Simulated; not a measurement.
# Sb4Os2, r2SCAN: a self-consistent calculation at fixed positions

Program: an electronic-structure code (development build), plane waves with its own PAW datasets. The cell matches entry 1538912 of the Crystallography Open Database, at 0.960 times its volume per atom.

## Input

Lengths are in Å, energies in eV and positions fractional. Keys for the starting density, mixing and convergence are left out.

```yaml
crystal:
  lattice:
    - [5.83215886, 0.0, 0.0]
    - [0.0, 6.56315171, 0.0]
    - [0.0, 0.0, 3.15283825]
  atoms:
    - { symbol: Sb, position: [0.18, 0.36, 0.0] }
    - { symbol: Sb, position: [0.82, 0.64, 0.0] }
    - { symbol: Sb, position: [0.68, 0.14, 0.5] }
    - { symbol: Sb, position: [0.32, 0.86, 0.5] }
    - { symbol: Os, position: [0.0, 0.0, 0.0] }
    - { symbol: Os, position: [0.5, 0.5, 0.5] }
kpoints:
  mp_grid: { grid: [3, 3, 6], shift: [0.0, 0.0, 0.5] }
magnetization:
  spin_polarized: false
scf:
  occupations: { method: fermi_dirac }
  lower_state_search: "off"
hamiltonian:
  pseudopotentials: { kind: paw }
  xc: r2scan
basis:
  ecutwfc: 500
```

## Result

- Free energy: -48791.7781 eV per cell, -8131.9630 eV per atom (its zero depends on the PAW datasets)
- Energy extrapolated to zero smearing: -48791.7753 eV per cell
- Valence electrons: 92
- k-points at the start of the run: 12
- Spin: not polarised

Electrons near each atom are the smooth valence density's integral over a sphere (radii in Å: Sb 1.40, Os 1.40). The spheres may overlap, only waves up to 11 Å⁻¹ are summed, and the values aren't ionic charges.

| Atom | Electrons |
|---|---|
| Sb 1 | 13.39 |
| Sb 2 | 13.39 |
| Sb 3 | 13.39 |
| Sb 4 | 13.39 |
| Os 5 | 15.18 |
| Os 6 | 15.18 |

Long-wave Fourier components of the smooth valence density, as its integral over the cell times exp(-iG·r), in electrons:

| h k l | d, Å | Re | Im |
|---|---|---|---|
| 1 1 0 | 4.360 | 12.0 | 0.00 |
| 1 -1 0 | 4.360 | 12.0 | 0.00 |
| 0 2 0 | 3.282 | 12.8 | 0.00 |
| 2 0 0 | 2.916 | -4.38 | 0.00 |
| 1 2 0 | 2.860 | 30.1 | 0.00 |
| 1 -2 0 | 2.860 | -30.1 | 0.00 |
| 0 1 1 | 2.842 | -4.33 | 0.00 |
| 0 1 -1 | 2.842 | -4.33 | 0.00 |
| 1 0 1 | 2.773 | 31.2 | 0.00 |
| 1 0 -1 | 2.773 | 31.2 | 0.00 |
| 2 1 0 | 2.665 | -19.0 | 0.00 |
| 2 -1 0 | 2.665 | 19.0 | 0.00 |
| 1 1 1 | 2.555 | -21.4 | 0.00 |
| 1 1 -1 | 2.555 | -21.4 | 0.00 |

This state isn't known to be the ground state.
